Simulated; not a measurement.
# CdI2, r2SCAN: a self-consistent calculation at fixed positions

Program: an electronic-structure code (development build), plane waves with its own PAW datasets. The cell is a known structure type with other elements put in, at an estimated volume. It was generated, and needn't be a real material.

## Input

Lengths are in Å, energies in eV and positions fractional. Keys for the starting density, mixing and convergence are left out.

```yaml
crystal:
  lattice:
    - [4.268023, 0.0, 0.0]
    - [-2.134011, 3.69622, 0.0]
    - [0.0, 0.0, 6.997095]
  atoms:
    - { symbol: Cd, position: [0.0, 0.0, 0.0] }
    - { symbol: I, position: [0.33333, 0.66667, 0.25] }
    - { symbol: I, position: [0.66667, 0.33333, 0.75] }
kpoints:
  mp_grid: { grid: [5, 5, 3], shift: [0.0, 0.0, 0.0] }
magnetization:
  spin_polarized: false
scf:
  occupations: { method: cold, width: 0.1167 }
  lower_state_search: "off"
hamiltonian:
  pseudopotentials: { kind: paw }
  xc: r2scan
basis:
  ecutwfc: 500
```

## Result

- Free energy: -23326.3956 eV per cell, -7775.4652 eV per atom (its zero depends on the PAW datasets)
- Energy extrapolated to zero smearing: -23326.3956 eV per cell
- Valence electrons: 54
- k-points at the start of the run: 12
- Spin: not polarised

Electrons near each atom are the smooth valence density's integral over a sphere (radii in Å: Cd 1.40, I 1.40). The spheres may overlap, only waves up to 11 Å⁻¹ are summed, and the values aren't ionic charges.

| Atom | Electrons |
|---|---|
| Cd 1 | 18.52 |
| I 2 | 15.09 |
| I 3 | 15.09 |

Long-wave Fourier components of the smooth valence density, as its integral over the cell times exp(-iG·r), in electrons:

| h k l | d, Å | Re | Im |
|---|---|---|---|
| 0 0 1 | 6.997 | 18.2 | 0.00 |
| 0 1 0 | 3.696 | 3.24 | 0.00 |
| 1 0 0 | 3.696 | 3.24 | 0.00 |
| 1 -1 0 | 3.696 | 3.24 | 0.00 |
| 0 0 2 | 3.498 | -8.11 | 0.00 |
| 0 1 1 | 3.268 | 32.9 | 0.00 |
| 0 1 -1 | 3.268 | -4.68 | 0.00 |
| 1 0 1 | 3.268 | -4.68 | 0.00 |
| 1 0 -1 | 3.268 | 32.9 | 0.00 |
| 1 -1 1 | 3.268 | 32.9 | 0.00 |
| 1 -1 -1 | 3.268 | -4.68 | 0.00 |
| 0 1 2 | 2.541 | 20.5 | 0.00 |
| 0 1 -2 | 2.541 | 20.4 | 0.00 |
| 1 0 2 | 2.541 | 20.4 | 0.00 |

This state isn't known to be the ground state.
